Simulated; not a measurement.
# CaCoO3, a composed functional: a self-consistent calculation at fixed positions

Program: an electronic-structure code (development build), plane waves with its own PAW datasets. The cell is a known structure type with other elements put in, at an estimated volume. It was generated, and needn't be a real material.

## Input

Lengths are in Å, energies in eV and positions fractional. Keys for the starting density, mixing and convergence are left out.

```yaml
crystal:
  lattice:
    - [3.707862, 0.0, 0.0]
    - [0.0, 3.707862, 0.0]
    - [0.0, 0.0, 3.707862]
  atoms:
    - { symbol: Ca, position: [0.5, 0.5, 0.5] }
    - { symbol: Co, position: [0.0, 0.0, 0.0], spin: 3.0 }
    - { symbol: O, position: [0.5, 0.0, 0.0] }
    - { symbol: O, position: [0.0, 0.5, 0.0] }
    - { symbol: O, position: [0.0, 0.0, 0.5] }
kpoints:
  mp_grid: { grid: [5, 5, 5], shift: [0, 0, 0] }
magnetization:
  spin_polarized: true
scf:
  occupations: { method: cold, width: 0.2146 }
hamiltonian:
  pseudopotentials: { kind: paw }
  xc:
    exchange: hjs_pbesol
    correlation: pbesol
    exx: { coeff: 0.212, omega: 0.23 }
basis:
  ecutwfc: 420
```

## Result

- Free energy: -8587.4203 eV per cell, -1717.4841 eV per atom (its zero depends on the PAW datasets)
- Energy extrapolated to zero smearing: -8587.4177 eV per cell
- Valence electrons: 45
- k-points at the start of the run: 10
- Spin: collinear
- Total spin moment of the cell: about 2.1 μB

Electrons near each atom are the smooth valence density's integral over a sphere (radii in Å: Ca 1.40, Co 1.39, O 0.95). The spheres may overlap, only waves up to 11 Å⁻¹ are summed, and the values aren't ionic charges. The spin moments are the program's own, from other spheres that don't overlap.

| Atom | Electrons | Spin moment, μB |
|---|---|---|
| Ca 1 | 8.45 | 0.01 |
| Co 2 | 18.31 | 1.91 |
| O 3 | 5.73 | -0.02 |
| O 4 | 5.72 | 0.03 |
| O 5 | 5.72 | 0.03 |

Long-wave Fourier components of the smooth valence density, as the integral over the cell of the density times exp(-iG·r), in electrons:

| h k l | d, Å | Re | Im |
|---|---|---|---|
| 0 0 1 | 3.708 | 11.9 | 0.00 |
| 0 1 0 | 3.708 | 11.9 | 0.00 |
| 1 0 0 | 3.708 | 11.9 | 0.00 |
| 0 1 1 | 2.622 | 12.3 | 0.00 |
| 0 1 -1 | 2.622 | 12.2 | 0.00 |
| 1 0 1 | 2.622 | 12.3 | 0.00 |
| 1 0 -1 | 2.622 | 12.3 | 0.00 |
| 1 1 0 | 2.622 | 12.3 | 0.00 |
| 1 -1 0 | 2.622 | 12.3 | 0.00 |
| 1 1 1 | 2.141 | -3.80 | 0.00 |
| 1 1 -1 | 2.141 | -3.83 | 0.00 |
| 1 -1 1 | 2.141 | -3.83 | 0.00 |
| 1 -1 -1 | 2.141 | -3.80 | 0.00 |
| 0 0 2 | 1.854 | 20.0 | 0.00 |

This state isn't known to be the ground state. A hybrid can settle in a wrong state on a partly filled d or f shell, so these values are doubtful.
